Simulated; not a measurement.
# Ni2NbGa, a composed functional: a self-consistent calculation at fixed positions

Program: an electronic-structure code (development build), plane waves with its own PAW datasets. The cell is a known structure type with other elements put in, then strained and with its atoms displaced. It was generated, and needn't be a real material.

## Input

Lengths are in Å, energies in eV and positions fractional. Keys for the starting density, mixing and convergence are left out.

```yaml
crystal:
  lattice:
    - [-0.021697, 2.816503, 2.878461]
    - [2.854969, 0.042029, 2.814735]
    - [2.932125, 2.829933, -0.035126]
  atoms:
    - { symbol: Ni, position: [0.210254, 0.23026, 0.328223] }
    - { symbol: Ni, position: [0.766656, 0.798202, 0.745726] }
    - { symbol: Nb, position: [0.456364, 0.490824, 0.475459] }
    - { symbol: Ga, position: [0.977103, 0.00874, 0.002207] }
kpoints:
  mp_grid: { grid: [5, 6, 5], shift: [0.0, 0.5, 0.0] }
magnetization:
  spin_polarized: false
scf:
  occupations: { method: fermi_dirac }
  lower_state_search: "off"
hamiltonian:
  pseudopotentials: { kind: paw }
  xc: { exchange: r2scan, correlation: pbe }
basis:
  ecutwfc: 500
```

## Result

- Free energy: -20041.8953 eV per cell, -5010.4738 eV per atom (its zero depends on the PAW datasets)
- Energy extrapolated to zero smearing: -20041.8633 eV per cell
- Valence electrons: 62
- k-points at the start of the run: 75
- Spin: not polarised

Electrons near each atom are the smooth valence density's integral over a sphere (radii in Å: Ni 1.38, Nb 1.40, Ga 1.40). The spheres may overlap, only waves up to 11 Å⁻¹ are summed, and the values aren't ionic charges.

| Atom | Electrons |
|---|---|
| Ni 1 | 18.54 |
| Ni 2 | 18.50 |
| Nb 3 | 12.01 |
| Ga 4 | 12.83 |

Long-wave Fourier components of the smooth valence density, as the integral over the cell of the density times exp(-iG·r), in electrons:

| h k l | d, Å | Re | Im |
|---|---|---|---|
| 0 0 1 | 3.344 | -5.05 | 0.38 |
| 1 0 0 | 3.324 | 7.30 | -0.30 |
| 1 1 1 | 3.293 | -0.69 | -1.90 |
| 0 1 0 | 3.228 | 8.13 | -1.48 |
| 0 1 1 | 2.903 | -10.2 | 9.34 |
| 1 1 0 | 2.863 | -9.76 | 3.35 |
| 1 0 1 | 2.802 | -11.6 | 8.01 |
| 1 0 -1 | 2.074 | 29.7 | 7.48 |
| 1 1 2 | 2.036 | 28.8 | -7.09 |
| 2 1 1 | 2.013 | 29.2 | 0.49 |
| 1 2 1 | 2.004 | 28.7 | -4.55 |
| 1 -1 0 | 1.996 | 30.9 | 5.51 |
| 0 1 -1 | 1.992 | 28.9 | 2.01 |
| 0 1 2 | 1.767 | 8.29 | -4.51 |

This state isn't known to be the ground state. Spin polarisation was switched off, and a magnetic state may lie much lower.
